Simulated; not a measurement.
# K2FeF6Ni, a composed functional: a self-consistent calculation at fixed positions

Program: an electronic-structure code (development build), plane waves with its own PAW datasets. The cell is a known structure type with other elements put in, at an estimated volume. It was generated, and needn't be a real material.

## Input

Lengths are in Å, energies in eV and positions fractional. Keys for the starting density, mixing and convergence are left out.

```yaml
crystal:
  lattice:
    - [0.0, 4.09437231, 4.09437231]
    - [4.09437231, 0.0, 4.09437231]
    - [4.09437231, 4.09437231, 0.0]
  atoms:
    - { symbol: K, position: [0.25, 0.25, 0.25] }
    - { symbol: K, position: [0.75, 0.75, 0.75] }
    - { symbol: Fe, position: [0.5, 0.5, 0.5] }
    - { symbol: F, position: [0.76, 0.24, 0.24] }
    - { symbol: F, position: [0.24, 0.76, 0.24] }
    - { symbol: F, position: [0.24, 0.76, 0.76] }
    - { symbol: F, position: [0.76, 0.24, 0.76] }
    - { symbol: F, position: [0.24, 0.24, 0.76] }
    - { symbol: F, position: [0.76, 0.76, 0.24] }
    - { symbol: Ni, position: [0.0, 0.0, 0.0] }
kpoints:
  mp_grid: { grid: [4, 4, 4], shift: [0.0, 0.0, 0.0] }
magnetization:
  spin_polarized: false
scf:
  occupations: { method: methfessel_paxton, width: 0.0638 }
  lower_state_search: "off"
hamiltonian:
  pseudopotentials: { kind: paw }
  xc: { exchange: { rpbe: 0.71, slater: 0.29 }, correlation: pbesol }
basis:
  ecutwfc: 420
```

## Result

- Free energy: -18164.3609 eV per cell, -1816.4361 eV per atom (its zero depends on the PAW datasets)
- Energy extrapolated to zero smearing: -18164.3564 eV per cell
- Valence electrons: 94
- k-points at the start of the run: 8
- Spin: not polarised

Electrons near each atom are the smooth valence density's integral over a sphere (radii in Å: K 1.40, Fe 1.40, F 0.96, Ni 1.38). The spheres may overlap, only waves up to 11 Å⁻¹ are summed, and the values aren't ionic charges.

| Atom | Electrons |
|---|---|
| K 1 | 7.82 |
| K 2 | 7.82 |
| Fe 3 | 15.28 |
| F 4 | 6.68 |
| F 5 | 6.68 |
| F 6 | 6.68 |
| F 7 | 6.68 |
| F 8 | 6.68 |
| F 9 | 6.68 |
| Ni 10 | 18.01 |

Long-wave Fourier components of the smooth valence density, as its integral over the cell times exp(-iG·r), in electrons:

| h k l | d, Å | Re | Im |
|---|---|---|---|
| 0 0 1 | 4.728 | 4.52 | 0.00 |
| 0 1 0 | 4.728 | 4.52 | 0.00 |
| 1 0 0 | 4.728 | 4.52 | 0.00 |
| 1 1 1 | 4.728 | 4.52 | 0.00 |
| 0 1 1 | 4.094 | 27.9 | 0.00 |
| 1 0 1 | 4.094 | 27.9 | 0.00 |
| 1 1 0 | 4.094 | 27.9 | 0.00 |
| 0 1 -1 | 2.895 | 23.5 | 0.00 |
| 1 0 -1 | 2.895 | 23.5 | 0.00 |
| 1 1 2 | 2.895 | 23.5 | 0.00 |
| 1 2 1 | 2.895 | 23.5 | 0.00 |
| 1 -1 0 | 2.895 | 23.5 | 0.00 |
| 2 1 1 | 2.895 | 23.5 | 0.00 |
| 0 1 2 | 2.469 | 1.50 | 0.00 |

This state isn't known to be the ground state.
